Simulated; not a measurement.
# Yb2P4Ni4, PBE: a self-consistent calculation at fixed positions

Program: an electronic-structure code (development build), plane waves with its own PAW datasets. The cell is strained, with displaced atoms. It was generated, and needn't be a real material.

## Input

Lengths are in Å, energies in eV and positions fractional. Keys for the starting density, mixing and convergence are left out.

```yaml
crystal:
  lattice:
    - [-1.870947, 1.919689, 4.587176]
    - [3.753707, -0.003164, 0.006157]
    - [1.86462, 5.665676, -4.551385]
  atoms:
    - { symbol: Yb, position: [0.034409, 0.996988, 0.992415] }
    - { symbol: Yb, position: [0.456019, 0.975002, 0.513785] }
    - { symbol: P, position: [0.093723, 0.432633, 0.309773] }
    - { symbol: P, position: [0.530347, 0.361108, 0.835978] }
    - { symbol: P, position: [0.425964, 0.693994, 0.153495] }
    - { symbol: P, position: [0.965512, 0.647981, 0.705844] }
    - { symbol: Ni, position: [0.109294, 0.195301, 0.606837] }
    - { symbol: Ni, position: [0.673441, 0.278874, 0.115786] }
    - { symbol: Ni, position: [0.330988, 0.697718, 0.861042] }
    - { symbol: Ni, position: [0.879568, 0.748133, 0.400369] }
kpoints:
  mp_grid: { grid: [4, 5, 3], shift: [0.5, 0.5, 0.0] }
magnetization:
  spin_polarized: false
scf:
  occupations: { method: fermi_dirac }
  lower_state_search: "off"
hamiltonian:
  pseudopotentials: { kind: paw }
  xc: pbe
basis:
  ecutwfc: 420
```

## Result

- Free energy: -53976.6344 eV per cell, -5397.6634 eV per atom (its zero depends on the PAW datasets)
- Energy extrapolated to zero smearing: -53976.5124 eV per cell
- Valence electrons: 140
- k-points at the start of the run: 30
- Spin: not polarised

Electrons near each atom are the smooth valence density's integral over a sphere (radii in Å: Yb 1.40, P 1.39, Ni 1.38). The spheres may overlap, only waves up to 11 Å⁻¹ are summed, and the values aren't ionic charges.

| Atom | Electrons |
|---|---|
| Yb 1 | 22.41 |
| Yb 2 | 22.28 |
| P 3 | 5.32 |
| P 4 | 5.69 |
| P 5 | 5.35 |
| P 6 | 6.16 |
| Ni 7 | 18.70 |
| Ni 8 | 18.57 |
| Ni 9 | 19.22 |
| Ni 10 | 18.22 |

Long-wave Fourier components of the smooth valence density, as its integral over the cell times exp(-iG·r), in electrons:

| h k l | d, Å | Re | Im |
|---|---|---|---|
| 0 0 1 | 6.985 | -1.57 | 5.57 |
| 1 0 0 | 4.780 | 8.94 | -10.9 |
| 1 0 -1 | 4.581 | -25.0 | 2.46 |
| 1 0 1 | 3.516 | 31.5 | 0.94 |
| 0 0 2 | 3.493 | 36.8 | -1.63 |
| 0 1 0 | 3.478 | 27.0 | 4.82 |
| 1 -1 -1 | 3.470 | 20.7 | -1.74 |
| 1 -1 0 | 3.312 | -0.52 | -7.42 |
| 0 1 1 | 3.311 | -11.0 | -1.52 |
| 1 0 -2 | 3.288 | -0.85 | -6.48 |
| 0 1 -1 | 2.947 | -5.33 | -8.22 |
| 1 -1 -2 | 2.937 | 7.46 | -13.7 |
| 1 -1 1 | 2.670 | -15.9 | 3.21 |
| 0 1 2 | 2.666 | -11.6 | -8.29 |

This state isn't known to be the ground state.
